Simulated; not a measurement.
# Be2K2F8PbBr, RPBE: a self-consistent calculation at fixed positions

Program: an electronic-structure code (development build), plane waves with its own PAW datasets. The cell is a crystal's, with a point defect. It was generated, and needn't be a real material.

## Input

Lengths are in Å, energies in eV and positions fractional. Keys for the starting density, mixing and convergence are left out.

```yaml
crystal:
  lattice:
    - [5.915111, 0.139144, 0.081064]
    - [-2.837053, 4.720281, -0.046163]
    - [-2.815842, 1.518897, 7.080899]
  atoms:
    - { symbol: Be, position: [0.398728, 0.59822, 0.210701] }
    - { symbol: Be, position: [0.60016, 0.384078, 0.784062] }
    - { symbol: K, position: [0.204346, 0.777841, 0.608321] }
    - { symbol: K, position: [0.782463, 0.207376, 0.381782] }
    - { symbol: F, position: [0.331856, 0.679892, 0.985301] }
    - { symbol: F, position: [0.697299, 0.356806, 0.010452] }
    - { symbol: Pb, position: [0.014851, 0.011467, 0.999242] }
    - { symbol: F, position: [0.279175, 0.722083, 0.297795] }
    - { symbol: F, position: [0.266114, 0.2788, 0.283564] }
    - { symbol: F, position: [0.734819, 0.716526, 0.292798] }
    - { symbol: F, position: [0.711123, 0.260641, 0.711337] }
    - { symbol: F, position: [0.250758, 0.236414, 0.707107] }
    - { symbol: F, position: [0.731209, 0.735183, 0.699038] }
    - { symbol: Br, position: [0.061106, 0.460279, 0.024292] }
kpoints:
  mp_grid: { grid: [4, 4, 3], shift: [0.5, 0.5, 0.0] }
magnetization:
  spin_polarized: false
scf:
  occupations: { method: fermi_dirac, width: 0.028 }
  lower_state_search: "off"
hamiltonian:
  pseudopotentials: { kind: paw }
  xc: rpbe
basis:
  ecutwfc: 420
```

## Result

- Free energy: -24467.8264 eV per cell, -1747.7019 eV per atom (its zero depends on the PAW datasets)
- Energy extrapolated to zero smearing: -24467.8232 eV per cell
- Valence electrons: 99
- k-points at the start of the run: 24
- Spin: not polarised

Electrons near each atom are the smooth valence density's integral over a sphere (radii in Å: Be 1.31, K 1.40, F 0.96, Pb 1.40, Br 1.40). The spheres may overlap, only waves up to 11 Å⁻¹ are summed, and the values aren't ionic charges.

| Atom | Electrons |
|---|---|
| Be 1 | 5.39 |
| Be 2 | 4.70 |
| K 3 | 7.83 |
| K 4 | 7.83 |
| F 5 | 7.08 |
| F 6 | 6.82 |
| Pb 7 | 12.01 |
| F 8 | 6.77 |
| F 9 | 6.83 |
| F 10 | 6.72 |
| F 11 | 6.80 |
| F 12 | 6.71 |
| F 13 | 6.74 |
| Br 14 | 8.57 |

Long-wave Fourier components of the smooth valence density, as its integral over the cell times exp(-iG·r), in electrons:

| h k l | d, Å | Re | Im |
|---|---|---|---|
| 0 0 1 | 7.121 | 9.33 | -1.07 |
| 1 0 0 | 5.024 | 6.89 | -2.18 |
| 1 -1 -1 | 4.770 | -4.49 | 1.95 |
| 0 1 0 | 4.673 | -3.62 | -1.26 |
| 1 0 -1 | 4.592 | 12.0 | -1.85 |
| 1 -1 0 | 4.513 | 1.63 | 1.86 |
| 0 1 1 | 4.362 | 1.68 | 0.80 |
| 1 0 1 | 3.746 | 2.53 | -2.11 |
| 1 -1 -2 | 3.575 | -5.51 | 2.69 |
| 0 1 -1 | 3.570 | -5.87 | -5.23 |
| 0 0 2 | 3.561 | -6.42 | -1.21 |
| 1 -1 1 | 3.267 | 11.2 | 1.66 |
| 1 0 -2 | 3.250 | 15.0 | -0.10 |
| 0 1 2 | 3.182 | 6.44 | 1.10 |

This state isn't known to be the ground state.
